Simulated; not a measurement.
# Cl6Al2, PBE: a self-consistent calculation at fixed positions

Program: an electronic-structure code (development build), plane waves with its own PAW datasets. The cell matches entry 1535669 of the Crystallography Open Database, at 1.047 times its volume per atom.

## Input

Lengths are in Å, energies in eV and positions fractional. Keys for the starting density, mixing and convergence are left out.

```yaml
crystal:
  lattice:
    - [3.003016, 5.19663, 0.0]
    - [3.003016, -5.19663, 0.0]
    - [1.955292, 0.0, -5.929612]
  atoms:
    - { symbol: Cl, position: [0.42689, 0.06951, 0.2248] }
    - { symbol: Cl, position: [0.93049, 0.57311, 0.7752] }
    - { symbol: Cl, position: [0.57311, 0.93049, 0.7752] }
    - { symbol: Cl, position: [0.06951, 0.42689, 0.2248] }
    - { symbol: Cl, position: [0.2147, 0.2147, 0.7737] }
    - { symbol: Cl, position: [0.7853, 0.7853, 0.2263] }
    - { symbol: Al, position: [0.1662, 0.8338, 0.0] }
    - { symbol: Al, position: [0.8338, 0.1662, 0.0] }
kpoints:
  mp_grid: { grid: [4, 4, 3], shift: [0.0, 0.0, 0.5] }
magnetization:
  spin_polarized: false
scf:
  occupations: { method: fermi_dirac }
  lower_state_search: "off"
hamiltonian:
  pseudopotentials: { kind: paw }
  xc: pbe
basis:
  ecutwfc: 420
```

## Result

- Free energy: -7564.0610 eV per cell, -945.5076 eV per atom (its zero depends on the PAW datasets)
- Energy extrapolated to zero smearing: -7564.0610 eV per cell
- Valence electrons: 48
- k-points at the start of the run: 17
- Spin: not polarised

Electrons near each atom are the smooth valence density's integral over a sphere (radii in Å: Cl 1.28, Al 1.40). The spheres may overlap, only waves up to 11 Å⁻¹ are summed, and the values aren't ionic charges.

| Atom | Electrons |
|---|---|
| Cl 1 | 6.27 |
| Cl 2 | 6.27 |
| Cl 3 | 6.27 |
| Cl 4 | 6.27 |
| Cl 5 | 6.28 |
| Cl 6 | 6.28 |
| Al 7 | 2.33 |
| Al 8 | 2.33 |

Long-wave Fourier components of the smooth valence density, as its integral over the cell times exp(-iG·r), in electrons:

| h k l | d, Å | Re | Im |
|---|---|---|---|
| 0 0 1 | 5.930 | 9.08 | 0.00 |
| 1 -1 0 | 5.197 | -4.27 | 0.00 |
| 0 1 0 | 5.000 | 3.94 | 0.00 |
| 1 0 0 | 5.000 | 3.94 | 0.00 |
| 0 1 1 | 4.476 | 2.67 | 0.00 |
| 1 0 1 | 4.476 | 2.67 | 0.00 |
| 1 -1 1 | 3.908 | -1.35 | 0.00 |
| 1 -1 -1 | 3.908 | -1.35 | 0.00 |
| 0 0 2 | 2.965 | -18.7 | 0.00 |
| 1 -2 0 | 2.961 | 0.67 | 0.00 |
| 2 -1 0 | 2.961 | 0.67 | 0.00 |
| 1 1 1 | 2.957 | 0.20 | 0.00 |
| 0 1 2 | 2.927 | -1.04 | 0.00 |
| 1 0 2 | 2.927 | -1.04 | 0.00 |

This state isn't known to be the ground state.
